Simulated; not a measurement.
# In2Ge4Pr4, r2SCAN: a self-consistent calculation at fixed positions

Program: an electronic-structure code (development build), plane waves with its own PAW datasets. The cell is a slab in vacuum. It was generated, and needn't be a real material.

## Input

Lengths are in Å, energies in eV and positions fractional. Keys for the starting density, mixing and convergence are left out.

```yaml
crystal:
  lattice:
    - [8.466134, 0.0, 0.0]
    - [0.055946, -7.349994, 0.0]
    - [0.0, 0.0, 11.451516]
  atoms:
    - { symbol: In, position: [0.960356, 0.007669, 0.047051] }
    - { symbol: In, position: [0.33235, 0.503732, 0.205556] }
    - { symbol: Ge, position: [0.870099, 0.377883, 0.007355] }
    - { symbol: Ge, position: [0.243839, 0.124349, 0.171651] }
    - { symbol: Ge, position: [0.049225, 0.62043, 0.085797] }
    - { symbol: Ge, position: [0.421411, 0.889349, 0.245702] }
    - { symbol: Pr, position: [0.596488, 0.179616, 0.105724] }
    - { symbol: Pr, position: [0.970722, 0.329981, 0.26588] }
    - { symbol: Pr, position: [0.074555, 0.837832, 0.306383] }
    - { symbol: Pr, position: [0.704464, 0.687393, 0.15023] }
kpoints:
  mp_grid: { grid: [2, 3, 1], shift: [0.5, 0.0, 0.0] }
magnetization:
  spin_polarized: false
scf:
  occupations: { method: fermi_dirac }
  lower_state_search: standard
hamiltonian:
  pseudopotentials: { kind: paw }
  xc: r2scan
basis:
  ecutwfc: 500
```

## Result

- Free energy: -56222.3839 eV per cell, -5622.2384 eV per atom (its zero depends on the PAW datasets)
- Energy extrapolated to zero smearing: -56221.6955 eV per cell
- Valence electrons: 134
- k-points at the start of the run: 3
- Spin: not polarised

Electrons near each atom are the smooth valence density's integral over a sphere (radii in Å: In 1.40, Ge 1.40, Pr 1.40). The spheres may overlap, only waves up to 11 Å⁻¹ are summed, and the values aren't ionic charges.

| Atom | Electrons |
|---|---|
| In 1 | 11.38 |
| In 2 | 11.39 |
| Ge 3 | 12.89 |
| Ge 4 | 13.01 |
| Ge 5 | 12.93 |
| Ge 6 | 12.94 |
| Pr 7 | 10.37 |
| Pr 8 | 10.43 |
| Pr 9 | 10.43 |
| Pr 10 | 10.38 |

Long-wave Fourier components of the smooth valence density, as its integral over the cell times exp(-iG·r), in electrons:

| h k l | d, Å | Re | Im |
|---|---|---|---|
| 0 0 1 | 11.451 | 58.8 | -89.4 |
| 1 0 0 | 8.466 | 24.9 | -7.02 |
| 0 1 0 | 7.350 | 1.20 | -1.23 |
| 1 0 1 | 6.808 | -2.59 | 7.03 |
| 1 0 -1 | 6.808 | 34.3 | 17.0 |
| 0 1 1 | 6.186 | 0.47 | -14.4 |
| 0 1 -1 | 6.186 | -10.8 | -4.88 |
| 0 0 2 | 5.726 | -19.8 | -46.0 |
| 1 1 0 | 5.571 | -3.44 | -11.4 |
| 1 -1 0 | 5.529 | -15.3 | -7.13 |
| 1 1 1 | 5.010 | -10.9 | 6.78 |
| 1 1 -1 | 5.010 | 5.40 | -7.18 |
| 1 -1 1 | 4.979 | -10.2 | -0.06 |
| 1 -1 -1 | 4.979 | -4.28 | -10.3 |

This state isn't known to be the ground state.
